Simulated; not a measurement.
# SiSc2C2, a composed functional: a self-consistent calculation at fixed positions

Program: an electronic-structure code (development build), plane waves with its own PAW datasets. The cell is a known structure type with other elements put in, at an estimated volume. It was generated, and needn't be a real material.

## Input

Lengths are in Å, energies in eV and positions fractional. Keys for the starting density, mixing and convergence are left out.

```yaml
crystal:
  lattice:
    - [0.0, 3.539137, 0.0]
    - [3.539137, 0.0, 0.0]
    - [1.769569, 1.769569, -5.67923]
  atoms:
    - { symbol: Si, position: [0.0, 0.0, 0.0] }
    - { symbol: Sc, position: [0.34759, 0.34759, 0.30482] }
    - { symbol: Sc, position: [0.65241, 0.65241, 0.69518] }
    - { symbol: C, position: [0.13816, 0.13816, 0.72368] }
    - { symbol: C, position: [0.86184, 0.86184, 0.27632] }
kpoints:
  mp_grid: { grid: [5, 5, 3], shift: [0.0, 0.0, 0.5] }
magnetization:
  spin_polarized: false
scf:
  occupations: { method: fermi_dirac }
  lower_state_search: "off"
hamiltonian:
  pseudopotentials: { kind: paw }
  xc: { exchange: b88, correlation: lyp }
basis:
  ecutwfc: 420
```

## Result

- Free energy: -5427.0845 eV per cell, -1085.4169 eV per atom (its zero depends on the PAW datasets)
- Energy extrapolated to zero smearing: -5427.0635 eV per cell
- Valence electrons: 34
- k-points at the start of the run: 24
- Spin: not polarised

Electrons near each atom are the smooth valence density's integral over a sphere (radii in Å: Si 1.40, Sc 1.40, C 1.06). The spheres may overlap, only waves up to 11 Å⁻¹ are summed, and the values aren't ionic charges.

| Atom | Electrons |
|---|---|
| Si 1 | 5.15 |
| Sc 2 | 9.56 |
| Sc 3 | 9.56 |
| C 4 | 4.07 |
| C 5 | 4.07 |

Long-wave Fourier components of the smooth valence density, as its integral over the cell times exp(-iG·r), in electrons:

| h k l | d, Å | Re | Im |
|---|---|---|---|
| 0 0 1 | 5.679 | -4.60 | 0.00 |
| 0 1 0 | 3.379 | -2.91 | 0.00 |
| 0 1 1 | 3.379 | -2.91 | 0.00 |
| 1 0 0 | 3.379 | -2.91 | 0.00 |
| 1 0 1 | 3.379 | -2.91 | 0.00 |
| 0 0 2 | 2.840 | -12.9 | 0.00 |
| 0 1 2 | 2.586 | 7.69 | 0.00 |
| 0 1 -1 | 2.586 | 7.68 | 0.00 |
| 1 0 2 | 2.586 | 7.69 | 0.00 |
| 1 0 -1 | 2.586 | 7.68 | 0.00 |
| 1 1 1 | 2.502 | 15.3 | 0.00 |
| 1 -1 0 | 2.502 | 15.3 | 0.00 |
| 1 1 0 | 2.290 | -3.45 | 0.00 |
| 1 1 2 | 2.290 | -3.45 | 0.00 |

This state isn't known to be the ground state.
